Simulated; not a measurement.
# Ni2Pb4H4, r2SCAN: a self-consistent calculation at fixed positions

Program: an electronic-structure code (development build), plane waves with its own PAW datasets. The cell is a known structure type with other elements put in, at an estimated volume. It was generated, and needn't be a real material.

## Input

Lengths are in Å, energies in eV and positions fractional. Keys for the starting density, mixing and convergence are left out.

```yaml
crystal:
  lattice:
    - [4.10947492, 0.0, 6.00168978]
    - [-2.05473696, 3.55891332, 0.0]
    - [4.10947492, 0.0, -6.00168978]
  atoms:
    - { symbol: Ni, position: [0.0, 0.0, 0.0], spin: 2.0 }
    - { symbol: Ni, position: [0.5, 0.0, 0.5], spin: 2.0 }
    - { symbol: Pb, position: [0.27895, 0.6667, 0.05435], spin: 0.0 }
    - { symbol: Pb, position: [0.77895, 0.6667, 0.55435], spin: 0.0 }
    - { symbol: Pb, position: [0.22105, 0.3333, 0.44565], spin: 0.0 }
    - { symbol: Pb, position: [0.72105, 0.3333, 0.94565], spin: 0.0 }
    - { symbol: H, position: [0.38115, 0.6667, 0.95215], spin: 0.0 }
    - { symbol: H, position: [0.88115, 0.6667, 0.45215], spin: 0.0 }
    - { symbol: H, position: [0.11885, 0.3333, 0.54785], spin: 0.0 }
    - { symbol: H, position: [0.61885, 0.3333, 0.04785], spin: 0.0 }
kpoints:
  mp_grid: { grid: [3, 5, 3], shift: [0.0, 0.0, 0.0] }
magnetization:
  spin_polarized: true
scf:
  occupations: { method: fermi_dirac, width: 0.0257 }
hamiltonian:
  pseudopotentials: { kind: paw }
  xc: r2scan
basis:
  ecutwfc: 500
```

## Result

- Free energy: -59415.2447 eV per cell, -5941.5245 eV per atom (its zero depends on the PAW datasets)
- Energy extrapolated to zero smearing: -59415.2391 eV per cell
- Valence electrons: 96
- k-points at the start of the run: 23
- Spin: collinear, with every site's spin moment under 0.01 μB

Electrons near each atom are the smooth valence density's integral over a sphere (radii in Å: Ni 1.38, Pb 1.40, H 0.66). The spheres may overlap, only waves up to 11 Å⁻¹ are summed, and the values aren't ionic charges.

| Atom | Electrons |
|---|---|
| Ni 1 | 17.53 |
| Ni 2 | 17.53 |
| Pb 3 | 12.55 |
| Pb 4 | 12.55 |
| Pb 5 | 12.55 |
| Pb 6 | 12.55 |
| H 7 | 1.14 |
| H 8 | 1.14 |
| H 9 | 1.14 |
| H 10 | 1.14 |

Long-wave Fourier components of the smooth valence density, as its integral over the cell times exp(-iG·r), in electrons:

| h k l | d, Å | Re | Im |
|---|---|---|---|
| 1 0 -1 | 6.002 | 37.6 | 0.00 |
| 0 1 0 | 3.559 | 10.4 | 0.00 |
| 1 0 1 | 3.559 | 10.4 | 0.00 |
| 1 -1 1 | 3.559 | 10.4 | 0.00 |
| 1 1 -1 | 3.061 | 53.4 | 0.00 |
| 1 -1 -1 | 3.061 | -0.74 | 0.00 |
| 0 0 2 | 3.061 | 53.4 | 0.00 |
| 2 0 0 | 3.061 | -0.74 | 0.00 |
| 0 1 -2 | 3.061 | -0.72 | 0.00 |
| 2 -1 0 | 3.061 | 53.4 | 0.00 |
| 2 0 -2 | 3.001 | 0.85 | 0.00 |
| 2 1 -2 | 2.294 | 36.6 | 0.00 |
| 2 -1 -2 | 2.294 | 28.4 | 0.00 |
| 3 0 -1 | 2.294 | 28.3 | 0.00 |

This state isn't known to be the ground state.
